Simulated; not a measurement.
# Lu2Mo4, LDA: a self-consistent calculation at fixed positions

Program: an electronic-structure code (development build), plane waves with its own PAW datasets. The cell is a known structure type with other elements put in, then strained and with its atoms displaced. It was generated, and needn't be a real material.

## Input

Lengths are in Å, energies in eV and positions fractional. Keys for the starting density, mixing and convergence are left out.

```yaml
crystal:
  lattice:
    - [0.001197, 4.173433, 4.125835]
    - [3.990323, 0.104331, 4.022701]
    - [4.045155, 4.125131, 0.049499]
  atoms:
    - { symbol: Lu, position: [0.98203, 0.033365, 0.993677] }
    - { symbol: Lu, position: [0.252047, 0.255566, 0.260464] }
    - { symbol: Mo, position: [0.607337, 0.607062, 0.641344], spin: 2, spin_axis: [-0.28861, 0.39199, -0.87353] }
    - { symbol: Mo, position: [0.132738, 0.627959, 0.623722], spin: 2, spin_axis: [0.17308, -0.71604, 0.67626] }
    - { symbol: Mo, position: [0.607551, 0.647557, 0.090182], spin: 2, spin_axis: [0.10182, 0.06688, 0.99255] }
    - { symbol: Mo, position: [0.629213, 0.129007, 0.62909], spin: 2, spin_axis: [0.16161, -0.5663, 0.8082] }
kpoints:
  mp_grid: { grid: [4, 4, 4], shift: [0.5, 0.0, 0.0] }
magnetization:
  noncollinear: true
  spin_orbit: false
scf:
  occupations: { method: fermi_dirac, width: 0.02 }
hamiltonian:
  pseudopotentials: { kind: paw }
  xc: lda
basis:
  ecutwfc: 420
```

## Result

- Free energy: -48354.8416 eV per cell, -8059.1403 eV per atom (its zero depends on the PAW datasets)
- Energy extrapolated to zero smearing: -48354.8376 eV per cell
- Valence electrons: 106
- k-points at the start of the run: 64
- Spin: spinor wavefunctions, with every site's spin moment under 0.01 μB

Electrons near each atom are the smooth valence density's integral over a sphere (radii in Å: Lu 1.40, Mo 1.40). The spheres may overlap, only waves up to 11 Å⁻¹ are summed, and the values aren't ionic charges.

| Atom | Electrons |
|---|---|
| Lu 1 | 22.82 |
| Lu 2 | 22.81 |
| Mo 3 | 12.53 |
| Mo 4 | 12.48 |
| Mo 5 | 12.53 |
| Mo 6 | 12.55 |

Long-wave Fourier components of the smooth valence density, as its integral over the cell times exp(-iG·r), in electrons:

| h k l | d, Å | Re | Im |
|---|---|---|---|
| 1 1 1 | 4.739 | 7.59 | 4.99 |
| 1 0 0 | 4.738 | 3.48 | -5.25 |
| 0 0 1 | 4.665 | 6.74 | -2.07 |
| 0 1 0 | 4.581 | 4.80 | -9.99 |
| 1 0 1 | 4.095 | -3.47 | 4.07 |
| 1 1 0 | 4.047 | 3.03 | -0.75 |
| 0 1 1 | 4.017 | -0.45 | -1.41 |
| 2 1 1 | 2.934 | 33.6 | -0.70 |
| 1 1 2 | 2.888 | 33.8 | -7.52 |
| 1 0 -1 | 2.871 | 33.2 | 4.94 |
| 1 -1 0 | 2.847 | 32.2 | 7.67 |
| 1 2 1 | 2.832 | 32.6 | -8.00 |
| 0 1 -1 | 2.826 | 32.8 | 0.35 |
| 2 1 2 | 2.495 | 23.1 | -18.7 |

This state isn't known to be the ground state.
